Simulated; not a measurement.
# O4Os2, PBE: a self-consistent calculation at fixed positions

Program: an electronic-structure code (development build), plane waves with its own PAW datasets. The cell is disordered. It was generated, and needn't be a real material.

## Input

Lengths are in Å, energies in eV and positions fractional. Keys for the starting density, mixing and convergence are left out.

```yaml
crystal:
  lattice:
    - [4.239162, -0.188836, -0.166472]
    - [0.330226, 4.022038, 0.649436]
    - [-0.721508, -0.441095, 4.256418]
  atoms:
    - { symbol: O, position: [0.416861, 0.344507, 0.438661] }
    - { symbol: O, position: [0.164615, 0.998628, 0.28671] }
    - { symbol: O, position: [0.734992, 0.947617, 0.266063] }
    - { symbol: O, position: [0.624226, 0.367776, 0.104266] }
    - { symbol: Os, position: [0.55343, 0.822772, 0.735328] }
    - { symbol: Os, position: [0.068298, 0.321641, 0.80717] }
kpoints:
  mp_grid: { grid: [4, 5, 4], shift: [0.0, 0.0, 0.0] }
magnetization:
  spin_polarized: false
scf:
  occupations: { method: fermi_dirac }
  lower_state_search: "off"
hamiltonian:
  pseudopotentials: { kind: paw }
  xc: pbe
basis:
  ecutwfc: 420
```

## Result

- Free energy: -25019.4738 eV per cell, -4169.9123 eV per atom (its zero depends on the PAW datasets)
- Energy extrapolated to zero smearing: -25019.3528 eV per cell
- Valence electrons: 56
- k-points at the start of the run: 42
- Spin: not polarised

Electrons near each atom are the smooth valence density's integral over a sphere (radii in Å: O 0.95, Os 1.40). The spheres may overlap, only waves up to 11 Å⁻¹ are summed, and the values aren't ionic charges.

| Atom | Electrons |
|---|---|
| O 1 | 5.38 |
| O 2 | 5.35 |
| O 3 | 5.35 |
| O 4 | 5.36 |
| Os 5 | 14.27 |
| Os 6 | 14.21 |

Long-wave Fourier components of the smooth valence density, as its integral over the cell times exp(-iG·r), in electrons:

| h k l | d, Å | Re | Im |
|---|---|---|---|
| 0 0 1 | 4.247 | 0.71 | 7.67 |
| 1 0 0 | 4.158 | -6.14 | 0.68 |
| 0 1 0 | 4.081 | 3.57 | -6.10 |
| 1 0 -1 | 3.325 | 2.19 | 2.55 |
| 0 1 1 | 3.018 | -5.48 | -8.14 |
| 1 1 0 | 2.972 | -8.04 | -7.13 |
| 0 1 -1 | 2.872 | -0.89 | 2.26 |
| 1 -1 0 | 2.856 | 5.43 | 11.3 |
| 1 0 1 | 2.710 | 5.86 | 3.74 |
| 1 -1 -1 | 2.586 | 13.1 | 5.81 |
| 1 1 -1 | 2.569 | -10.6 | 9.31 |
| 1 1 1 | 2.320 | 10.9 | -15.6 |
| 1 -1 1 | 2.200 | -17.0 | -3.58 |
| 0 0 2 | 2.123 | -12.9 | 3.92 |

This state isn't known to be the ground state.
